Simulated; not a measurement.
# CrCo, PBE: a self-consistent calculation at fixed positions

Program: an electronic-structure code (development build), plane waves with its own PAW datasets. The cell is a known structure type with other elements put in, at an estimated volume. It was generated, and needn't be a real material.

## Input

Lengths are in Å, energies in eV and positions fractional. Keys for the starting density, mixing and convergence are left out.

```yaml
crystal:
  lattice:
    - [2.5906933, 0.0, 0.0]
    - [-1.29534665, 2.24360621, 0.0]
    - [0.0, 0.0, 4.19692315]
  atoms:
    - { symbol: Cr, position: [0.333333333, 0.666666667, 0.25], spin: 2.45, spin_axis: [0.0, 0.0, 1.0] }
    - { symbol: Co, position: [0.666666667, 0.333333333, 0.75], spin: 2.45, spin_axis: [1.0, 0.0, 0.0] }
kpoints:
  mp_grid: { grid: [8, 8, 4], shift: [0.0, 0.0, 0.5] }
magnetization:
  noncollinear: true
  spin_orbit: false
scf:
  occupations: { method: fermi_dirac, width: 0.0387 }
hamiltonian:
  pseudopotentials: { kind: paw }
  xc: pbe
basis:
  ecutwfc: 420
```

## Result

The moments were held by a constraint that the input above leaves out: spin_locking {"lock_directions": true}.

- Free energy: -8503.4998 eV per cell, -4251.7499 eV per atom (its zero depends on the PAW datasets)
- Energy extrapolated to zero smearing: -8503.4952 eV per cell
- Valence electrons: 31
- k-points at the start of the run: 20
- Spin: spinor wavefunctions
- Total spin moment of the cell: about (0.6, 0.0, 0.0) μB

Electrons near each atom are the smooth valence density's integral over a sphere (radii in Å: Cr 1.40, Co 1.39). The spheres may overlap, only waves up to 11 Å⁻¹ are summed, and the values aren't ionic charges. The spin moments are the program's own, under a smooth weight round each atom that overlaps its neighbours', so an atom can show some of a neighbour's spin and they needn't add up to the total.

| Atom | Electrons | Spin moment (x, y, z), μB |
|---|---|---|
| Cr 1 | 13.67 | 0.00, 0.00, 0.00 |
| Co 2 | 16.85 | 0.61, 0.00, 0.00 |

Long-wave Fourier components of the smooth valence density, as its integral over the cell times exp(-iG·r), in electrons:

| h k l | d, Å | Re | Im |
|---|---|---|---|
| 0 0 1 | 4.197 | 0.00 | 3.20 |
| 0 1 0 | 2.244 | -8.90 | -2.69 |
| 1 0 0 | 2.244 | -8.90 | 2.69 |
| 1 -1 0 | 2.244 | -8.90 | -2.69 |
| 0 0 2 | 2.099 | -16.8 | 0.00 |
| 0 1 1 | 1.979 | 13.7 | -1.49 |
| 0 1 -1 | 1.979 | -13.7 | 1.49 |
| 1 0 1 | 1.979 | -13.7 | -1.49 |
| 1 0 -1 | 1.979 | 13.7 | 1.49 |
| 1 -1 1 | 1.979 | 13.7 | -1.49 |
| 1 -1 -1 | 1.979 | -13.7 | 1.49 |
| 0 1 2 | 1.533 | 5.95 | 2.26 |
| 0 1 -2 | 1.533 | 5.95 | 2.26 |
| 1 0 2 | 1.533 | 5.95 | -2.26 |
